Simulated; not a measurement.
# Tb2Ru2As2O2, a composed functional +U: a self-consistent calculation at fixed positions

Program: an electronic-structure code (development build), plane waves with its own PAW datasets. The cell is a slab in vacuum. It was generated, and needn't be a real material.

## Input

Lengths are in Å, energies in eV and positions fractional. Keys for the starting density, mixing and convergence are left out.

```yaml
crystal:
  lattice:
    - [4.08685, 0.0, 0.0]
    - [-0.172658, 3.989333, 0.0]
    - [0.0, 0.0, 23.85169447]
  atoms:
    - { symbol: Tb, position: [0.277457, 0.282583, 0.39910616], spin: 6.0 }
    - { symbol: Tb, position: [0.72679, 0.687421, 0.64363119], spin: 6.0 }
    - { symbol: Ru, position: [0.759124, 0.224888, 0.50835289], spin: 2.0 }
    - { symbol: Ru, position: [0.211744, 0.7133, 0.51790574], spin: 2.0 }
    - { symbol: As, position: [0.307478, 0.208369, 0.57854882] }
    - { symbol: As, position: [0.712508, 0.76937, 0.46538711] }
    - { symbol: O, position: [0.742909, 0.194842, 0.36197708] }
    - { symbol: O, position: [0.219304, 0.734721, 0.35636881] }
kpoints:
  mp_grid: { grid: [5, 5, 1], shift: [0.5, 0.0, 0.0] }
magnetization:
  spin_polarized: true
scf:
  occupations: { method: fermi_dirac }
hamiltonian:
  pseudopotentials: { kind: paw }
  xc: { exchange: b88, correlation: none }
  hubbard:
    projectors: all-electron-ortho-atomic
    sites: [{ species: Tb, l: f, u_eff: 5.46 }]
efield:
  axis: 3
  dipole_correction: true
basis:
  ecutwfc: 420
```

## Result

- Free energy: -42174.6055 eV per cell, -5271.8257 eV per atom (its zero depends on the PAW datasets)
- Energy extrapolated to zero smearing: -42174.5183 eV per cell
- Valence electrons: 112
- k-points at the start of the run: 13
- Spin: collinear
- Total spin moment of the cell: about 12.1 μB

Electrons near each atom are the smooth valence density's integral over a sphere (radii in Å: Tb 1.40, Ru 1.40, As 1.40, O 0.95). The spheres may overlap, only waves up to 11 Å⁻¹ are summed, and the values aren't ionic charges. The spin moments are the program's own, from other spheres that don't overlap.

| Atom | Electrons | Spin moment, μB |
|---|---|---|
| Tb 1 | 16.93 | 5.85 |
| Tb 2 | 16.55 | 6.45 |
| Ru 3 | 15.62 | -0.01 |
| Ru 4 | 15.40 | -0.01 |
| As 5 | 14.30 | -0.03 |
| As 6 | 14.95 | -0.02 |
| O 7 | 5.45 | -0.69 |
| O 8 | 5.45 | -0.70 |

Long-wave Fourier components of the smooth valence density, as the integral over the cell of the density times exp(-iG·r), in electrons:

| h k l | d, Å | Re | Im |
|---|---|---|---|
| 0 0 1 | 23.852 | -93.5 | 0.74 |
| 0 0 2 | 11.926 | 50.4 | 0.18 |
| 0 0 3 | 7.951 | -9.42 | -1.66 |
| 0 0 4 | 5.963 | -8.45 | 0.93 |
| 0 0 5 | 4.770 | 1.53 | 3.04 |
| 1 0 0 | 4.083 | -7.06 | 0.70 |
| 1 0 1 | 4.024 | -4.75 | -1.25 |
| 1 0 -1 | 4.024 | 15.9 | 2.37 |
| 0 1 0 | 3.989 | -3.14 | -0.55 |
| 0 0 6 | 3.975 | 15.7 | -8.11 |
| 0 1 1 | 3.935 | -8.78 | -0.55 |
| 0 1 -1 | 3.935 | 11.6 | 4.34 |
| 1 0 2 | 3.863 | 8.62 | 0.08 |
| 1 0 -2 | 3.863 | -12.2 | -3.96 |

This state isn't known to be the ground state. An open f shell has many self-consistent states, and a run often ends in a higher one.
